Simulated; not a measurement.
# OCH3, LC-ωPBE: a self-consistent calculation at fixed positions

Program: an electronic-structure code (development build), plane waves with its own PAW datasets. The system is an isolated atom, molecule or cluster in a periodic box.

## Input

Lengths are in Å, energies in eV and positions fractional. Keys for the starting density, mixing and convergence are left out.

```yaml
crystal:
  lattice:
    - [9.078916, 0.0, 0.0]
    - [0.0, 9.686026, 0.0]
    - [0.0, 0.0, 9.879681]
  atoms:
    - { symbol: O, position: [0.442902341, 0.559377035, 0.398017483], spin: 1.0 }
    - { symbol: C, position: [0.466261242, 0.51755524, 0.53279168], spin: 0.0 }
    - { symbol: H, position: [0.435254374, 0.411215022, 0.54644472], spin: 0.0 }
    - { symbol: H, position: [0.58571354, 0.52717411, 0.55199083], spin: 0.0 }
    - { symbol: H, position: [0.41428646, 0.588784978, 0.601982517], spin: 0.0 }
kpoints:
  mp_grid: { grid: [1, 1, 1], shift: [0, 0, 0] }
magnetization:
  spin_polarized: true
scf:
  occupations: { method: gaussian, width: 0.1793 }
hamiltonian:
  pseudopotentials: { kind: paw }
  xc: lc_wpbe
basis:
  ecutwfc: 420
```

## Result

- Free energy: -865.4257 eV per cell, -173.0851 eV per atom (its zero depends on the PAW datasets)
- Valence electrons: 13
- k-points at the start of the run: 1
- Spin: collinear
- Total spin moment of the cell: about 1.0 μB

Electrons near each atom are the smooth valence density's integral over a sphere (radii in Å: O 0.95, C 1.06, H 0.66). The spheres may overlap, only waves up to 11 Å⁻¹ are summed, and the values aren't ionic charges. The spin moments are the program's own, from other spheres that don't overlap.

| Atom | Electrons | Spin moment, μB |
|---|---|---|
| O 1 | 5.55 | 0.57 |
| C 2 | 4.81 | -0.01 |
| H 3 | 0.90 | 0.01 |
| H 4 | 0.84 | 0.04 |
| H 5 | 0.89 | 0.01 |

Long-wave Fourier components of the smooth valence density, as its integral over the cell times exp(-iG·r), in electrons:

| h k l | d, Å | Re | Im |
|---|---|---|---|
| 0 0 1 | 9.880 | -10.9 | -1.75 |
| 0 1 0 | 9.686 | -11.7 | 2.75 |
| 1 0 0 | 9.079 | -11.6 | -3.26 |
| 0 1 1 | 6.917 | 10.9 | -0.57 |
| 0 1 -1 | 6.917 | 8.85 | -3.71 |
| 1 0 1 | 6.685 | 8.92 | 4.25 |
| 1 0 -1 | 6.685 | 10.6 | 1.00 |
| 1 1 0 | 6.624 | 11.3 | 0.43 |
| 1 -1 0 | 6.624 | 9.70 | 5.32 |
| 1 1 1 | 5.502 | -9.59 | -2.22 |
| 1 1 -1 | 5.502 | -9.30 | 1.41 |
| 1 -1 1 | 5.502 | -6.54 | -5.31 |
| 1 -1 -1 | 5.502 | -9.95 | -3.13 |
| 0 0 2 | 4.940 | 5.95 | 2.15 |

This state isn't known to be the ground state.
